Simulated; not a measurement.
# Se4Br4Hg6, r2SCAN: a self-consistent calculation at fixed positions

Program: an electronic-structure code (development build), plane waves with its own PAW datasets. The cell is a known structure type with other elements put in, at an estimated volume. It was generated, and needn't be a real material.

## Input

Lengths are in Å, energies in eV and positions fractional. Keys for the starting density, mixing and convergence are left out.

```yaml
crystal:
  lattice:
    - [-4.57595, 4.57595, 4.57595]
    - [4.57595, -4.57595, 4.57595]
    - [4.57595, 4.57595, -4.57595]
  atoms:
    - { symbol: Se, position: [0.548, 0.548, 0.548] }
    - { symbol: Se, position: [0.5, 0.0, 0.952] }
    - { symbol: Se, position: [0.952, 0.5, 0.0] }
    - { symbol: Se, position: [0.0, 0.952, 0.5] }
    - { symbol: Br, position: [0.028, 0.028, 0.028] }
    - { symbol: Br, position: [0.5, 0.0, 0.472] }
    - { symbol: Br, position: [0.472, 0.5, 0.0] }
    - { symbol: Br, position: [0.0, 0.472, 0.5] }
    - { symbol: Hg, position: [0.25, 0.555, 0.305] }
    - { symbol: Hg, position: [0.75, 0.945, 0.195] }
    - { symbol: Hg, position: [0.305, 0.25, 0.555] }
    - { symbol: Hg, position: [0.195, 0.75, 0.945] }
    - { symbol: Hg, position: [0.555, 0.305, 0.25] }
    - { symbol: Hg, position: [0.945, 0.195, 0.75] }
kpoints:
  mp_grid: { grid: [3, 3, 3], shift: [0.5, 0.5, 0.5] }
magnetization:
  spin_polarized: false
scf:
  occupations: { method: cold, width: 0.0496 }
  lower_state_search: "off"
hamiltonian:
  pseudopotentials: { kind: paw }
  xc: r2scan
basis:
  ecutwfc: 500
```

## Result

- Free energy: -116056.9778 eV per cell, -8289.7841 eV per atom (its zero depends on the PAW datasets)
- Energy extrapolated to zero smearing: -116056.9778 eV per cell
- Valence electrons: 212
- k-points at the start of the run: 4
- Spin: not polarised

Electrons near each atom are the smooth valence density's integral over a sphere (radii in Å: Se 1.40, Br 1.40, Hg 1.40). The spheres may overlap, only waves up to 11 Å⁻¹ are summed, and the values aren't ionic charges.

| Atom | Electrons |
|---|---|
| Se 1 | 15.06 |
| Se 2 | 15.06 |
| Se 3 | 15.06 |
| Se 4 | 15.06 |
| Br 5 | 6.09 |
| Br 6 | 6.09 |
| Br 7 | 6.09 |
| Br 8 | 6.09 |
| Hg 9 | 18.58 |
| Hg 10 | 18.58 |
| Hg 11 | 18.58 |
| Hg 12 | 18.58 |
| Hg 13 | 18.58 |
| Hg 14 | 18.58 |

Long-wave Fourier components of the smooth valence density, as its integral over the cell times exp(-iG·r), in electrons:

| h k l | d, Å | Re | Im |
|---|---|---|---|
| 0 0 1 | 6.471 | 0.00 | -14.9 |
| 0 1 0 | 6.471 | 0.00 | -14.9 |
| 0 1 -1 | 6.471 | 0.00 | 14.9 |
| 1 0 0 | 6.471 | 0.00 | -14.9 |
| 1 0 -1 | 6.471 | 0.00 | -14.9 |
| 1 -1 0 | 6.471 | 0.00 | 14.9 |
| 1 1 -1 | 4.576 | -56.4 | 0.00 |
| 1 -1 1 | 4.576 | -56.4 | 0.00 |
| 1 -1 -1 | 4.576 | -56.4 | 0.00 |
| 0 1 1 | 3.736 | 16.0 | 28.8 |
| 0 1 -2 | 3.736 | 16.0 | 28.8 |
| 0 2 -1 | 3.736 | -16.0 | 28.8 |
| 1 0 1 | 3.736 | 16.0 | 28.8 |
| 1 0 -2 | 3.736 | -16.0 | -28.8 |

This state isn't known to be the ground state.
